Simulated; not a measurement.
# NbCrF6, PBE +U with spin-orbit coupling: a self-consistent calculation at fixed positions

Program: an electronic-structure code (development build), plane waves with its own PAW datasets. The cell is strained, with displaced atoms. It was generated, and needn't be a real material.

## Input

Lengths are in Å, energies in eV and positions fractional. Keys for the starting density, mixing and convergence are left out.

```yaml
crystal:
  lattice:
    - [-0.001928, 5.504772, 0.020134]
    - [5.606105, -0.001928, 0.003831]
    - [2.799165, 2.736062, -4.197872]
  atoms:
    - { symbol: Nb, position: [0.022366, 0.022929, 0.984299], spin: 1, spin_axis: [0.41781, -0.7263, 0.54582] }
    - { symbol: Cr, position: [0.508956, 0.505132, 0.979052], spin: 3, spin_axis: [0.41781, -0.7263, 0.54582] }
    - { symbol: F, position: [0.273818, 0.224555, 0.961755] }
    - { symbol: F, position: [0.252897, 0.750717, 0.989606] }
    - { symbol: F, position: [0.779593, 0.772551, 0.978986] }
    - { symbol: F, position: [0.796973, 0.257325, 0.973223] }
    - { symbol: F, position: [0.225414, 0.219414, 0.545616] }
    - { symbol: F, position: [0.753776, 0.788217, 0.411096] }
kpoints:
  mp_grid: { grid: [4, 4, 4], shift: [0.5, 0.0, 0.0] }
magnetization:
  noncollinear: true
  spin_orbit: true
scf:
  occupations: { method: fermi_dirac }
hamiltonian:
  pseudopotentials: { kind: paw_fr }
  xc: pbe
  hubbard:
    sites: [{ species: Cr, l: d, u_eff: 2.68 }]
    projectors: all-electron-ortho-atomic
basis:
  ecutwfc: 420
```

## Result

- Free energy: -12783.4641 eV per cell, -1597.9330 eV per atom (its zero depends on the PAW datasets)
- Energy extrapolated to zero smearing: -12783.4001 eV per cell
- Valence electrons: 69
- k-points at the start of the run: 64
- Spin: spinor wavefunctions
- Total spin moment of the cell: about (2.4, -4.4, 0.3) μB

Electrons near each atom are the smooth valence density's integral over a sphere (radii in Å: Nb 1.40, Cr 1.40, F 0.96). The spheres may overlap, only waves up to 11 Å⁻¹ are summed, and the values aren't ionic charges. The spin moments are the program's own, under a smooth weight round each atom that overlaps its neighbours', so an atom can show some of a neighbour's spin and they needn't add up to the total.

| Atom | Electrons | Spin moment (x, y, z), μB |
|---|---|---|
| Nb 1 | 13.35 | 0.20, -0.33, 0.04 |
| Cr 2 | 13.17 | 1.73, -3.25, 0.18 |
| F 3 | 6.92 | 0.10, -0.17, 0.01 |
| F 4 | 6.78 | 0.12, -0.21, 0.01 |
| F 5 | 6.77 | 0.07, -0.14, 0.01 |
| F 6 | 6.84 | 0.10, -0.17, 0.01 |
| F 7 | 6.78 | 0.06, -0.10, 0.01 |
| F 8 | 6.79 | 0.06, -0.10, 0.01 |

Eigenvalues of the Hubbard occupation matrices (spin and orbital together):

- Cr 2 3d: 0.02 0.02 0.03 0.05 0.08 0.54 0.96 0.98 0.98 0.99

Long-wave Fourier components of the smooth valence density, as its integral over the cell times exp(-iG·r), in electrons:

| h k l | d, Å | Re | Im |
|---|---|---|---|
| 0 1 0 | 4.669 | 2.11 | -0.85 |
| 0 1 1 | 4.663 | 3.37 | -0.55 |
| 1 0 0 | 4.623 | 0.83 | -0.83 |
| 1 0 1 | 4.592 | 3.93 | -0.35 |
| 0 0 1 | 4.210 | 32.9 | 4.52 |
| 1 -1 0 | 3.929 | 31.1 | 0.34 |
| 1 1 1 | 3.926 | 31.2 | -0.02 |
| 1 1 0 | 2.880 | 5.07 | -3.29 |
| 1 -1 -1 | 2.878 | 4.78 | -2.68 |
| 1 -1 1 | 2.866 | 6.54 | -0.13 |
| 1 1 2 | 2.862 | 7.23 | -3.42 |
| 0 2 1 | 2.803 | 5.43 | -2.36 |
| 2 0 1 | 2.752 | 4.47 | 5.28 |
| 0 1 -1 | 2.511 | -8.49 | 0.92 |

This state isn't known to be the ground state.
